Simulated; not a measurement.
# SnNiU, PBE0: a self-consistent calculation at fixed positions

Program: an electronic-structure code (development build), plane waves with its own PAW datasets. The cell matches entry 1538069 of the Crystallography Open Database, at 1.009 times its volume per atom.

## Input

Lengths are in Å, energies in eV and positions fractional. Keys for the starting density, mixing and convergence are left out.

```yaml
crystal:
  lattice:
    - [0.0, 3.21321413, 3.21321413]
    - [3.21321413, 0.0, 3.21321413]
    - [3.21321413, 3.21321413, 0.0]
  atoms:
    - { symbol: Sn, position: [0.5, 0.5, 0.5] }
    - { symbol: Ni, position: [0.0, 0.0, 0.0], spin: 2.0 }
    - { symbol: U, position: [0.25, 0.25, 0.25], spin: -2.0 }
kpoints:
  mp_grid: { grid: [5, 5, 5], shift: [0, 0, 0] }
magnetization:
  spin_polarized: true
scf:
  occupations: { method: fermi_dirac }
hamiltonian:
  pseudopotentials: { kind: paw }
  xc: pbe0
basis:
  ecutwfc: 420
```

## Result

- Free energy: -25949.4654 eV per cell, -8649.8218 eV per atom (its zero depends on the PAW datasets)
- Energy extrapolated to zero smearing: -25949.4593 eV per cell
- Valence electrons: 46
- k-points at the start of the run: 10
- Spin: collinear
- Total spin moment of the cell: about -1.7 μB

Electrons near each atom are the smooth valence density's integral over a sphere (radii in Å: Sn 1.40, Ni 1.38, U 1.40). The spheres may overlap, only waves up to 11 Å⁻¹ are summed, and the values aren't ionic charges. The spin moments are the program's own, from other spheres that don't overlap.

| Atom | Electrons | Spin moment, μB |
|---|---|---|
| Sn 1 | 12.70 | 0.01 |
| Ni 2 | 17.53 | 0.79 |
| U 3 | 11.08 | -2.03 |

Long-wave Fourier components of the smooth valence density, as the integral over the cell of the density times exp(-iG·r), in electrons:

| h k l | d, Å | Re | Im |
|---|---|---|---|
| 0 0 1 | 3.710 | 5.26 | -7.23 |
| 0 1 0 | 3.710 | 5.25 | -7.25 |
| 1 0 0 | 3.710 | 5.24 | -7.25 |
| 1 1 1 | 3.710 | 5.26 | 7.23 |
| 0 1 1 | 3.213 | 16.7 | 0.00 |
| 1 0 1 | 3.213 | 16.7 | 0.00 |
| 1 1 0 | 3.213 | 16.7 | 0.00 |
| 0 1 -1 | 2.272 | 20.7 | 0.01 |
| 1 0 -1 | 2.272 | 20.7 | 0.00 |
| 1 1 2 | 2.272 | 20.6 | 0.00 |
| 1 2 1 | 2.272 | 20.7 | 0.01 |
| 1 -1 0 | 2.272 | 20.6 | 0.00 |
| 2 1 1 | 2.272 | 20.7 | 0.00 |
| 0 1 2 | 1.938 | 5.23 | 1.69 |

This state isn't known to be the ground state. An open f shell has many self-consistent states, and a run often ends in a higher one.
